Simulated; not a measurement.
# Bi4La2Au2, a composed functional: a self-consistent calculation at fixed positions

Program: an electronic-structure code (development build), plane waves with its own PAW datasets. The cell is strained, with displaced atoms. It was generated, and needn't be a real material.

## Input

Lengths are in Å, energies in eV and positions fractional. Keys for the starting density, mixing and convergence are left out.

```yaml
crystal:
  lattice:
    - [4.637559, -0.018881, -0.021315]
    - [-0.018881, 4.593435, 0.056891]
    - [-0.04581, 0.122274, 9.612296]
  atoms:
    - { symbol: Bi, position: [0.259826, 0.249811, 0.831621] }
    - { symbol: Bi, position: [0.769027, 0.761842, 0.176867] }
    - { symbol: La, position: [0.752206, 0.756406, 0.763041] }
    - { symbol: La, position: [0.240936, 0.255992, 0.232471] }
    - { symbol: Bi, position: [0.743277, 0.249679, 0.481443] }
    - { symbol: Bi, position: [0.25242, 0.750365, 0.502678] }
    - { symbol: Au, position: [0.728378, 0.24993, 0.015029] }
    - { symbol: Au, position: [0.223259, 0.773386, 0.994331] }
kpoints:
  mp_grid: { grid: [4, 4, 2], shift: [0.0, 0.0, 0.0] }
magnetization:
  spin_polarized: false
scf:
  occupations: { method: fermi_dirac, width: 0.0937 }
  lower_state_search: "off"
hamiltonian:
  pseudopotentials: { kind: paw }
  xc: { exchange: r2scan, correlation: pbesol }
basis:
  ecutwfc: 500
```

## Result

- Free energy: -88612.7455 eV per cell, -11076.5932 eV per atom (its zero depends on the PAW datasets)
- Energy extrapolated to zero smearing: -88612.7087 eV per cell
- Valence electrons: 120
- k-points at the start of the run: 20
- Spin: not polarised

Electrons near each atom are the smooth valence density's integral over a sphere (radii in Å: Bi 1.40, La 1.40, Au 1.40). The spheres may overlap, only waves up to 11 Å⁻¹ are summed, and the values aren't ionic charges.

| Atom | Electrons |
|---|---|
| Bi 1 | 13.07 |
| Bi 2 | 13.07 |
| La 3 | 8.23 |
| La 4 | 8.29 |
| Bi 5 | 12.93 |
| Bi 6 | 12.92 |
| Au 7 | 18.06 |
| Au 8 | 18.07 |

Long-wave Fourier components of the smooth valence density, as its integral over the cell times exp(-iG·r), in electrons:

| h k l | d, Å | Re | Im |
|---|---|---|---|
| 0 0 1 | 9.610 | 23.1 | -2.77 |
| 0 0 2 | 4.805 | 26.6 | 0.71 |
| 1 0 0 | 4.637 | 0.98 | -0.02 |
| 0 1 0 | 4.592 | 3.15 | -0.24 |
| 1 0 -1 | 4.192 | -8.10 | 1.04 |
| 0 1 1 | 4.184 | 5.37 | -0.98 |
| 1 0 1 | 4.162 | 10.8 | -2.22 |
| 0 1 -1 | 4.104 | -0.56 | -0.70 |
| 0 1 2 | 3.362 | 13.3 | -0.82 |
| 1 0 -2 | 3.352 | -14.4 | -0.21 |
| 1 0 2 | 3.321 | 12.8 | -2.08 |
| 0 1 -2 | 3.279 | -10.0 | -0.18 |
| 1 -1 0 | 3.276 | -15.6 | -6.27 |
| 1 1 0 | 3.250 | 16.3 | 4.55 |

This state isn't known to be the ground state.
